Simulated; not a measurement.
# In2ZnTe4, a composed functional: a self-consistent calculation at fixed positions

Program: an electronic-structure code (development build), plane waves with its own PAW datasets. The cell is a known structure type with other elements put in, then strained and with its atoms displaced. It was generated, and needn't be a real material.

## Input

Lengths are in Å, energies in eV and positions fractional. Keys for the starting density, mixing and convergence are left out.

```yaml
crystal:
  lattice:
    - [-0.010611, 6.155869, -0.00748]
    - [6.097811, -0.010611, -0.010583]
    - [3.054379, 3.080247, -6.240795]
  atoms:
    - { symbol: In, position: [0.532946, 0.48699, 0.987557] }
    - { symbol: Zn, position: [0.00648, 0.01189, 0.004476] }
    - { symbol: In, position: [0.758245, 0.231558, 0.499857] }
    - { symbol: Te, position: [0.384102, 0.383105, 0.762854] }
    - { symbol: Te, position: [0.612636, 0.141712, 0.221792] }
    - { symbol: Te, position: [0.877948, 0.881171, 0.746719] }
    - { symbol: Te, position: [0.133486, 0.63446, 0.249777] }
kpoints:
  mp_grid: { grid: [3, 4, 3], shift: [0.5, 0.0, 0.0] }
magnetization:
  spin_polarized: false
scf:
  occupations: { method: fermi_dirac, width: 0.0762 }
  lower_state_search: "off"
hamiltonian:
  pseudopotentials: { kind: paw }
  xc:
    exchange: { pbe: { weight: 1.0, kappa: 0.812, mu: 0.242 } }
    correlation: lyp
basis:
  ecutwfc: 420
```

## Result

- Free energy: -42539.0339 eV per cell, -6077.0048 eV per atom (its zero depends on the PAW datasets)
- Energy extrapolated to zero smearing: -42539.0339 eV per cell
- Valence electrons: 102
- k-points at the start of the run: 19
- Spin: not polarised

Electrons near each atom are the smooth valence density's integral over a sphere (radii in Å: In 1.40, Zn 1.40, Te 1.40). The spheres may overlap, only waves up to 11 Å⁻¹ are summed, and the values aren't ionic charges.

| Atom | Electrons |
|---|---|
| In 1 | 11.90 |
| Zn 2 | 11.20 |
| In 3 | 11.58 |
| Te 4 | 14.28 |
| Te 5 | 14.37 |
| Te 6 | 14.28 |
| Te 7 | 14.17 |

Long-wave Fourier components of the smooth valence density, as its integral over the cell times exp(-iG·r), in electrons:

| h k l | d, Å | Re | Im |
|---|---|---|---|
| 0 0 1 | 6.232 | 14.0 | 0.72 |
| 1 0 1 | 5.525 | -5.21 | -8.62 |
| 1 0 0 | 5.514 | -0.93 | 11.5 |
| 0 1 1 | 5.485 | -1.18 | 5.54 |
| 0 1 0 | 5.470 | 0.51 | -12.4 |
| 1 -1 0 | 4.340 | 9.65 | -2.91 |
| 1 1 1 | 4.325 | 9.62 | 0.71 |
| 1 -1 -1 | 3.562 | 26.6 | -47.1 |
| 1 -1 1 | 3.560 | 22.7 | 39.3 |
| 1 1 2 | 3.560 | 25.5 | -42.9 |
| 1 1 0 | 3.546 | 29.5 | 41.3 |
| 1 0 2 | 3.447 | 5.48 | 10.0 |
| 1 0 -1 | 3.440 | -0.28 | -6.11 |
| 0 1 2 | 3.439 | 1.17 | -15.6 |

This state isn't known to be the ground state.
